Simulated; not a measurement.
# B2As2, a composed functional: a self-consistent calculation at fixed positions

Program: an electronic-structure code (development build), plane waves with its own PAW datasets. The cell is strained, with displaced atoms. It was generated, and needn't be a real material.

## Input

Lengths are in Å, energies in eV and positions fractional. Keys for the starting density, mixing and convergence are left out.

```yaml
crystal:
  lattice:
    - [-2.47247, 4.895181, 2.331374]
    - [2.474889, -0.0332, 2.400193]
    - [2.517028, 2.507539, -0.075339]
  atoms:
    - { symbol: B, position: [0.004245, 0.999544, 0.999626] }
    - { symbol: B, position: [0.493085, 0.499247, 0.997213] }
    - { symbol: As, position: [0.124209, 0.359669, 0.254599] }
    - { symbol: As, position: [0.620705, 0.864978, 0.253792] }
kpoints:
  mp_grid: { grid: [3, 6, 6], shift: [0.0, 0.0, 0.5] }
magnetization:
  spin_polarized: false
scf:
  occupations: { method: fermi_dirac }
  lower_state_search: "off"
hamiltonian:
  pseudopotentials: { kind: paw }
  xc: { exchange: { rpbe: 0.2, rpw86: 0.8 }, correlation: pbesol }
basis:
  ecutwfc: 420
```

## Result

- Free energy: -10096.3900 eV per cell, -2524.0975 eV per atom (its zero depends on the PAW datasets)
- Energy extrapolated to zero smearing: -10096.3900 eV per cell
- Valence electrons: 36
- k-points at the start of the run: 54
- Spin: not polarised

Electrons near each atom are the smooth valence density's integral over a sphere (radii in Å: B 1.15, As 1.40). The spheres may overlap, only waves up to 11 Å⁻¹ are summed, and the values aren't ionic charges.

| Atom | Electrons |
|---|---|
| B 1 | 2.86 |
| B 2 | 2.89 |
| As 3 | 14.45 |
| As 4 | 14.37 |

Long-wave Fourier components of the smooth valence density, as its integral over the cell times exp(-iG·r), in electrons:

| h k l | d, Å | Re | Im |
|---|---|---|---|
| 1 0 0 | 5.609 | -0.21 | -0.37 |
| 1 0 1 | 3.046 | -0.20 | 0.07 |
| 0 1 1 | 2.987 | -0.20 | -0.23 |
| 0 1 0 | 2.950 | 0.24 | -0.22 |
| 0 0 1 | 2.923 | 2.27 | -19.8 |
| 1 -1 0 | 2.858 | 3.90 | 19.5 |
| 1 1 1 | 2.805 | 1.26 | 19.3 |
| 2 0 0 | 2.804 | 3.19 | -19.2 |
| 1 -1 -1 | 2.495 | -15.6 | 0.67 |
| 2 0 1 | 2.484 | -15.6 | -0.06 |
| 1 1 0 | 2.419 | -15.3 | -1.60 |
| 1 0 -1 | 2.295 | 0.11 | -0.14 |
| 2 -1 0 | 2.273 | 0.43 | -0.58 |
| 2 1 1 | 2.205 | 0.10 | -0.20 |

This state isn't known to be the ground state.
